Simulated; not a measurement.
# AuSb2F12, PBE: a self-consistent calculation at fixed positions

Program: an electronic-structure code (development build), plane waves with its own PAW datasets. The cell is a known structure type with other elements put in, at an estimated volume. It was generated, and needn't be a real material.

## Input

Lengths are in Å, energies in eV and positions fractional. Keys for the starting density, mixing and convergence are left out.

```yaml
crystal:
  lattice:
    - [5.18838, 0.0, 0.0]
    - [2.269767, 4.932556, 0.0]
    - [0.149126, 2.289085, 8.411969]
  atoms:
    - { symbol: Au, position: [0.5, 0.5, 0.5] }
    - { symbol: Sb, position: [0.73221, 0.01298, 0.234] }
    - { symbol: Sb, position: [0.26779, 0.98702, 0.766] }
    - { symbol: F, position: [0.3479, 0.2279, 0.2258] }
    - { symbol: F, position: [0.6521, 0.7721, 0.7742] }
    - { symbol: F, position: [0.7739, 0.2253, 0.3719] }
    - { symbol: F, position: [0.2261, 0.7747, 0.6281] }
    - { symbol: F, position: [0.6906, 0.773, 0.1338] }
    - { symbol: F, position: [0.3094, 0.227, 0.8662] }
    - { symbol: F, position: [0.7935, 0.2401, 0.0606] }
    - { symbol: F, position: [0.2065, 0.7599, 0.9394] }
    - { symbol: F, position: [0.6922, 0.7728, 0.431] }
    - { symbol: F, position: [0.3078, 0.2272, 0.569] }
    - { symbol: F, position: [0.1209, 0.792, 0.2899] }
    - { symbol: F, position: [0.8791, 0.208, 0.7101] }
kpoints:
  mp_grid: { grid: [4, 4, 2], shift: [0.0, 0.5, 0.0] }
magnetization:
  spin_polarized: false
scf:
  occupations: { method: fermi_dirac }
  lower_state_search: "off"
hamiltonian:
  pseudopotentials: { kind: paw }
  xc: pbe
total_charge: 2
basis:
  ecutwfc: 420
```

## Result

- Free energy: -35817.3823 eV per cell, -2387.8255 eV per atom (its zero depends on the PAW datasets)
- Energy extrapolated to zero smearing: -35817.2078 eV per cell
- Valence electrons: 131
- k-points at the start of the run: 16
- Spin: not polarised

Electrons near each atom are the smooth valence density's integral over a sphere (radii in Å: Au 1.40, Sb 1.40, F 0.96). The spheres may overlap, only waves up to 11 Å⁻¹ are summed, and the values aren't ionic charges.

| Atom | Electrons |
|---|---|
| Au 1 | 17.35 |
| Sb 2 | 14.61 |
| Sb 3 | 14.61 |
| F 4 | 6.69 |
| F 5 | 6.69 |
| F 6 | 6.68 |
| F 7 | 6.68 |
| F 8 | 6.69 |
| F 9 | 6.69 |
| F 10 | 6.67 |
| F 11 | 6.67 |
| F 12 | 6.69 |
| F 13 | 6.69 |
| F 14 | 6.70 |
| F 15 | 6.70 |

Long-wave Fourier components of the smooth valence density, as its integral over the cell times exp(-iG·r), in electrons:

| h k l | d, Å | Re | Im |
|---|---|---|---|
| 0 0 1 | 8.412 | -15.8 | 0.00 |
| 0 1 0 | 4.760 | 18.9 | 0.00 |
| 0 1 1 | 4.706 | 14.0 | 0.00 |
| 1 0 0 | 4.691 | -19.3 | 0.00 |
| 1 1 0 | 4.413 | 13.6 | 0.00 |
| 1 0 -1 | 4.278 | -15.9 | 0.00 |
| 0 0 2 | 4.206 | -14.3 | 0.00 |
| 1 1 1 | 4.178 | 15.8 | 0.00 |
| 1 0 1 | 3.938 | 41.3 | 0.00 |
| 0 1 -1 | 3.743 | 15.1 | 0.00 |
| 1 1 -1 | 3.684 | -39.1 | 0.00 |
| 0 1 2 | 3.665 | -38.4 | 0.00 |
| 1 1 2 | 3.306 | 15.7 | 0.00 |
| 1 0 -2 | 3.295 | -14.7 | 0.00 |

This state isn't known to be the ground state.
